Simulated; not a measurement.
# Nd2Os4, PBE +U: a self-consistent calculation at fixed positions

Program: an electronic-structure code (development build), plane waves with its own PAW datasets. The cell is a known structure type with other elements put in, then strained and with its atoms displaced. It was generated, and needn't be a real material.

## Input

Lengths are in Å, energies in eV and positions fractional. Keys for the starting density, mixing and convergence are left out.

```yaml
crystal:
  lattice:
    - [-0.016037, 3.909276, 3.922719]
    - [3.948431, -0.027621, 3.934303]
    - [3.916891, 3.889319, 0.003919]
  atoms:
    - { symbol: Nd, position: [0.039006, 0.98003, 0.939855], spin: 3.0 }
    - { symbol: Nd, position: [0.236949, 0.303784, 0.200032], spin: 3.0 }
    - { symbol: Os, position: [0.633885, 0.626135, 0.681997], spin: 2.0 }
    - { symbol: Os, position: [0.112619, 0.620445, 0.626906], spin: 2.0 }
    - { symbol: Os, position: [0.655732, 0.620077, 0.185063], spin: 2.0 }
    - { symbol: Os, position: [0.640591, 0.079836, 0.618356], spin: 2.0 }
kpoints:
  mp_grid: { grid: [4, 4, 4], shift: [0.0, 0.5, 0.0] }
magnetization:
  spin_polarized: true
scf:
  occupations: { method: fermi_dirac, width: 0.1421 }
hamiltonian:
  pseudopotentials: { kind: paw }
  xc: pbe
  hubbard:
    projectors: all-electron-ortho-atomic
    sites:
      - { species: Nd, l: f, u_eff: 2.39 }
      - { species: Os, l: d, u_eff: 1.44 }
basis:
  ecutwfc: 420
```

## Result

- Free energy: -60192.1353 eV per cell, -10032.0226 eV per atom (its zero depends on the PAW datasets)
- Energy extrapolated to zero smearing: -60191.9198 eV per cell
- Valence electrons: 92
- k-points at the start of the run: 32
- Spin: collinear
- Total spin moment of the cell: about 5.4 μB

Electrons near each atom are the smooth valence density's integral over a sphere (radii in Å: Nd 1.40, Os 1.40). The spheres may overlap, only waves up to 11 Å⁻¹ are summed, and the values aren't ionic charges. The spin moments are the program's own, from other spheres that don't overlap.

| Atom | Electrons | Spin moment, μB |
|---|---|---|
| Nd 1 | 11.64 | 3.05 |
| Nd 2 | 11.65 | 3.03 |
| Os 3 | 15.03 | -0.19 |
| Os 4 | 14.89 | -0.24 |
| Os 5 | 14.79 | -0.24 |
| Os 6 | 14.90 | -0.23 |

Long-wave Fourier components of the smooth valence density, as the integral over the cell of the density times exp(-iG·r), in electrons:

| h k l | d, Å | Re | Im |
|---|---|---|---|
| 0 1 0 | 4.561 | -9.46 | 11.9 |
| 1 0 0 | 4.543 | -3.37 | 8.96 |
| 1 1 1 | 4.519 | -6.06 | -6.42 |
| 0 0 1 | 4.513 | -5.89 | 11.5 |
| 0 1 1 | 3.940 | -4.77 | 3.92 |
| 1 1 0 | 3.926 | -5.67 | 1.07 |
| 1 0 1 | 3.913 | 0.81 | -3.04 |
| 1 -1 0 | 2.793 | 11.1 | 0.76 |
| 1 2 1 | 2.787 | 11.7 | -3.09 |
| 1 0 -1 | 2.776 | 9.99 | -5.82 |
| 0 1 -1 | 2.774 | 10.7 | -7.26 |
| 2 1 1 | 2.769 | 10.3 | -1.15 |
| 1 1 2 | 2.760 | 15.4 | 20.9 |
| 0 2 1 | 2.385 | 11.3 | 18.4 |

This state isn't known to be the ground state. An open f shell has many self-consistent states, and a run often ends in a higher one.
